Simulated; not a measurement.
# Sc3SnC, r2SCAN with spin-orbit coupling: a self-consistent calculation at fixed positions

Program: an electronic-structure code (development build), plane waves with its own PAW datasets. The cell is a known structure type with other elements put in, at an estimated volume. It was generated, and needn't be a real material.

## Input

Lengths are in Å, energies in eV and positions fractional. Keys for the starting density, mixing and convergence are left out.

```yaml
crystal:
  lattice:
    - [4.529421, 0.0, 0.0]
    - [0.0, 4.529421, 0.0]
    - [0.0, 0.0, 4.529421]
  atoms:
    - { symbol: Sc, position: [0.0, 0.5, 0.5] }
    - { symbol: Sc, position: [0.5, 0.0, 0.5] }
    - { symbol: Sc, position: [0.5, 0.5, 0.0] }
    - { symbol: Sn, position: [0.0, 0.0, 0.0] }
    - { symbol: C, position: [0.5, 0.5, 0.5] }
kpoints:
  mp_grid: { grid: [4, 4, 4], shift: [0.5, 0.5, 0.5] }
magnetization:
  noncollinear: true
  spin_orbit: true
scf:
  occupations: { method: fermi_dirac }
hamiltonian:
  pseudopotentials: { kind: paw_fr }
  xc: r2scan
basis:
  ecutwfc: 500
```

## Result

- Free energy: -12704.4113 eV per cell, -2540.8823 eV per atom (its zero depends on the PAW datasets)
- Energy extrapolated to zero smearing: -12704.3610 eV per cell
- Valence electrons: 51
- k-points at the start of the run: 4
- Spin: spinor wavefunctions, with every site's spin moment under 0.01 μB

Electrons near each atom are the smooth valence density's integral over a sphere (radii in Å: Sc 1.40, Sn 1.40, C 1.06). The spheres may overlap, only waves up to 11 Å⁻¹ are summed, and the values aren't ionic charges.

| Atom | Electrons |
|---|---|
| Sc 1 | 9.65 |
| Sc 2 | 9.65 |
| Sc 3 | 9.65 |
| Sn 4 | 12.40 |
| C 5 | 3.86 |

Long-wave Fourier components of the smooth valence density, as its integral over the cell times exp(-iG·r), in electrons:

| h k l | d, Å | Re | Im |
|---|---|---|---|
| 0 0 1 | 4.529 | -0.85 | 0.00 |
| 0 1 0 | 4.529 | -0.85 | 0.00 |
| 1 0 0 | 4.529 | -0.85 | 0.00 |
| 0 1 1 | 3.203 | 4.73 | 0.00 |
| 0 1 -1 | 3.203 | 4.73 | 0.00 |
| 1 0 1 | 3.203 | 4.73 | 0.00 |
| 1 0 -1 | 3.203 | 4.73 | 0.00 |
| 1 1 0 | 3.203 | 4.73 | 0.00 |
| 1 -1 0 | 3.203 | 4.73 | 0.00 |
| 1 1 1 | 2.615 | 21.7 | 0.00 |
| 1 1 -1 | 2.615 | 21.7 | 0.00 |
| 1 -1 1 | 2.615 | 21.7 | 0.00 |
| 1 -1 -1 | 2.615 | 21.7 | 0.00 |
| 0 0 2 | 2.265 | 22.0 | 0.00 |

This state isn't known to be the ground state.
